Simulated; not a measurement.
# TlCs2Pb6Mg, a composed functional: a self-consistent calculation at fixed positions

Program: an electronic-structure code (development build), plane waves with its own PAW datasets. The cell is a known structure type with other elements put in, at an estimated volume. It was generated, and needn't be a real material.

## Input

Lengths are in Å, energies in eV and positions fractional. Keys for the starting density, mixing and convergence are left out.

```yaml
crystal:
  lattice:
    - [0.0, 5.551284, 5.551284]
    - [5.551284, 0.0, 5.551284]
    - [5.551284, 5.551284, 0.0]
  atoms:
    - { symbol: Tl, position: [0.5, 0.5, 0.5] }
    - { symbol: Cs, position: [0.25, 0.25, 0.25] }
    - { symbol: Cs, position: [0.75, 0.75, 0.75] }
    - { symbol: Pb, position: [0.77, 0.23, 0.23] }
    - { symbol: Pb, position: [0.23, 0.77, 0.23] }
    - { symbol: Pb, position: [0.23, 0.77, 0.77] }
    - { symbol: Pb, position: [0.77, 0.23, 0.77] }
    - { symbol: Pb, position: [0.23, 0.23, 0.77] }
    - { symbol: Pb, position: [0.77, 0.77, 0.23] }
    - { symbol: Mg, position: [0.0, 0.0, 0.0] }
kpoints:
  mp_grid: { grid: [3, 3, 3], shift: [0.0, 0.0, 0.0] }
magnetization:
  spin_polarized: false
scf:
  occupations: { method: cold, width: 0.1074 }
  lower_state_search: "off"
hamiltonian:
  pseudopotentials: { kind: paw }
  xc:
    exchange: { pbe: { weight: 1.0, kappa: 1.152, mu: 0.1315 } }
    correlation: lyp
basis:
  ecutwfc: 420
```

## Result

- Free energy: -94800.1388 eV per cell, -9480.0139 eV per atom (its zero depends on the PAW datasets)
- Energy extrapolated to zero smearing: -94800.1213 eV per cell
- Valence electrons: 125
- k-points at the start of the run: 4
- Spin: not polarised

Electrons near each atom are the smooth valence density's integral over a sphere (radii in Å: Tl 1.40, Cs 1.40, Pb 1.40, Mg 1.40). The spheres may overlap, only waves up to 11 Å⁻¹ are summed, and the values aren't ionic charges.

| Atom | Electrons |
|---|---|
| Tl 1 | 11.42 |
| Cs 2 | 6.71 |
| Cs 3 | 6.71 |
| Pb 4 | 12.08 |
| Pb 5 | 12.08 |
| Pb 6 | 12.08 |
| Pb 7 | 12.08 |
| Pb 8 | 12.08 |
| Pb 9 | 12.08 |
| Mg 10 | 9.72 |

Long-wave Fourier components of the smooth valence density, as its integral over the cell times exp(-iG·r), in electrons:

| h k l | d, Å | Re | Im |
|---|---|---|---|
| 0 0 1 | 6.410 | 6.96 | 0.00 |
| 0 1 0 | 6.410 | 6.96 | 0.00 |
| 1 0 0 | 6.410 | 6.96 | 0.00 |
| 1 1 1 | 6.410 | 6.96 | 0.00 |
| 0 1 1 | 5.551 | 30.3 | 0.00 |
| 1 0 1 | 5.551 | 30.3 | 0.00 |
| 1 1 0 | 5.551 | 30.3 | 0.00 |
| 1 2 1 | 3.925 | 8.11 | 0.00 |
| 2 1 1 | 3.925 | 8.11 | 0.00 |
| 0 1 -1 | 3.925 | 8.11 | 0.00 |
| 1 0 -1 | 3.925 | 8.11 | 0.00 |
| 1 1 2 | 3.925 | 8.11 | 0.00 |
| 1 -1 0 | 3.925 | 8.11 | 0.00 |
| 0 1 2 | 3.348 | -2.26 | 0.00 |

This state isn't known to be the ground state.
